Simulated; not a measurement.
# AuF5Fe, PBE +U: a self-consistent calculation at fixed positions

Program: an electronic-structure code (development build), plane waves with its own PAW datasets. The cell is a known structure type with other elements put in, at an estimated volume. It was generated, and needn't be a real material.

## Input

Lengths are in Å, energies in eV and positions fractional. Keys for the starting density, mixing and convergence are left out.

```yaml
crystal:
  lattice:
    - [5.556977, 0.0, 0.0]
    - [0.032272, 4.997766, 0.0]
    - [-0.567342, -1.121493, 3.502361]
  atoms:
    - { symbol: Au, position: [0.0, 0.0, 0.0] }
    - { symbol: F, position: [0.1389, 0.2717, 0.8031] }
    - { symbol: F, position: [0.8611, 0.7283, 0.1969] }
    - { symbol: F, position: [0.5, 0.5, 0.5] }
    - { symbol: F, position: [0.686, 0.1416, 0.8871] }
    - { symbol: F, position: [0.314, 0.8584, 0.1129] }
    - { symbol: Fe, position: [0.5, 0.5, 0.0], spin: 4.0 }
kpoints:
  mp_grid: { grid: [4, 4, 5], shift: [0.5, 0.5, 0.5] }
magnetization:
  spin_polarized: true
scf:
  occupations: { method: fermi_dirac }
hamiltonian:
  pseudopotentials: { kind: paw }
  xc: pbe
  hubbard:
    projectors: all-electron-ortho-atomic
    sites: [{ species: Fe, l: d, u_eff: 4.96 }]
    double_counting: amf
basis:
  ecutwfc: 420
```

## Result

- Free energy: -21671.0814 eV per cell, -3095.8688 eV per atom (its zero depends on the PAW datasets)
- Energy extrapolated to zero smearing: -21671.0809 eV per cell
- Valence electrons: 70
- k-points at the start of the run: 40
- Spin: collinear
- Total spin moment of the cell: about 0.0 μB

Electrons near each atom are the smooth valence density's integral over a sphere (radii in Å: Au 1.40, F 0.96, Fe 1.40). The spheres may overlap, only waves up to 11 Å⁻¹ are summed, and the values aren't ionic charges. The spin moments are the program's own, from other spheres that don't overlap.

| Atom | Electrons | Spin moment, μB |
|---|---|---|
| Au 1 | 18.27 | -0.01 |
| F 2 | 6.70 | 0.00 |
| F 3 | 6.70 | 0.00 |
| F 4 | 6.80 | 0.00 |
| F 5 | 6.74 | 0.00 |
| F 6 | 6.74 | 0.00 |
| Fe 7 | 15.77 | 0.01 |

Eigenvalues of the Hubbard occupation matrices (spin up; spin down):

- Fe 7 3d: 0.05 0.10 0.97 0.99 1.00; 0.05 0.10 0.97 0.99 1.00

Long-wave Fourier components of the smooth valence density, as its integral over the cell times exp(-iG·r), in electrons:

| h k l | d, Å | Re | Im |
|---|---|---|---|
| 1 0 0 | 5.487 | -1.35 | 0.00 |
| 0 1 0 | 4.760 | 1.54 | 0.00 |
| 1 -1 0 | 3.673 | 28.2 | 0.00 |
| 1 1 0 | 3.523 | 26.6 | 0.00 |
| 0 0 1 | 3.502 | 31.7 | 0.00 |
| 0 1 -1 | 3.351 | -5.07 | 0.00 |
| 1 0 -1 | 3.189 | 3.76 | 0.00 |
| 1 1 -1 | 3.028 | 19.0 | 0.00 |
| 1 0 1 | 2.761 | 5.50 | 0.00 |
| 2 0 0 | 2.744 | 17.7 | 0.00 |
| 1 -1 1 | 2.717 | 1.75 | 0.00 |
| 0 1 1 | 2.483 | 22.2 | 0.00 |
| 2 -1 0 | 2.421 | 5.38 | 0.00 |
| 1 -1 -1 | 2.385 | 17.5 | 0.00 |

This state isn't known to be the ground state.
